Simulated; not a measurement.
# N2Nb2Cr2, PBE: a self-consistent calculation at fixed positions

Program: an electronic-structure code (development build), plane waves with its own PAW datasets. The cell is strained, with displaced atoms. It was generated, and needn't be a real material.

## Input

Lengths are in Å, energies in eV and positions fractional. Keys for the starting density, mixing and convergence are left out.

```yaml
crystal:
  lattice:
    - [3.027803, -0.03906, -0.043768]
    - [-0.03906, 3.069864, -0.059961]
    - [-0.106516, -0.145924, 7.46808]
  atoms:
    - { symbol: "N", position: [0.008702, 0.487377, 0.35799] }
    - { symbol: "N", position: [0.523384, 0.012399, 0.6497] }
    - { symbol: Nb, position: [0.996912, 0.494457, 0.665227] }
    - { symbol: Nb, position: [0.499367, 0.022839, 0.337245] }
    - { symbol: Cr, position: [0.014556, 0.516502, 0.090986] }
    - { symbol: Cr, position: [0.482269, 0.014169, 0.907252] }
kpoints:
  mp_grid: { grid: [6, 6, 3], shift: [0.5, 0.5, 0.0] }
magnetization:
  spin_polarized: false
scf:
  occupations: { method: fermi_dirac }
  lower_state_search: "off"
hamiltonian:
  pseudopotentials: { kind: paw }
  xc: pbe
basis:
  ecutwfc: 420
```

## Result

- Free energy: -16632.1806 eV per cell, -2772.0301 eV per atom (its zero depends on the PAW datasets)
- Energy extrapolated to zero smearing: -16632.1345 eV per cell
- Valence electrons: 64
- k-points at the start of the run: 54
- Spin: not polarised

Electrons near each atom are the smooth valence density's integral over a sphere (radii in Å: N 1.02, Nb 1.40, Cr 1.40). The spheres may overlap, only waves up to 11 Å⁻¹ are summed, and the values aren't ionic charges.

| Atom | Electrons |
|---|---|
| N 1 | 5.13 |
| N 2 | 5.15 |
| Nb 3 | 11.76 |
| Nb 4 | 11.73 |
| Cr 5 | 13.75 |
| Cr 6 | 13.85 |

Long-wave Fourier components of the smooth valence density, as the integral over the cell of the density times exp(-iG·r), in electrons:

| h k l | d, Å | Re | Im |
|---|---|---|---|
| 0 0 1 | 7.461 | 4.33 | 0.35 |
| 0 0 2 | 3.731 | -1.22 | 0.32 |
| 0 1 0 | 3.067 | -0.06 | -1.66 |
| 1 0 0 | 3.026 | 0.05 | -1.52 |
| 0 1 -1 | 2.877 | -0.32 | -2.97 |
| 1 0 -1 | 2.833 | 0.56 | 2.18 |
| 0 1 1 | 2.798 | 0.39 | 5.05 |
| 1 0 1 | 2.776 | -0.54 | -5.72 |
| 0 0 3 | 2.487 | 13.2 | -0.67 |
| 0 1 -2 | 2.417 | -2.17 | -17.5 |
| 1 0 -2 | 2.385 | -0.53 | 17.1 |
| 0 1 2 | 2.325 | 1.58 | 17.8 |
| 1 0 2 | 2.317 | 1.04 | -18.0 |
| 1 -1 0 | 2.183 | -27.7 | -1.60 |

This state isn't known to be the ground state. Spin polarisation was switched off, and a magnetic state may lie much lower.
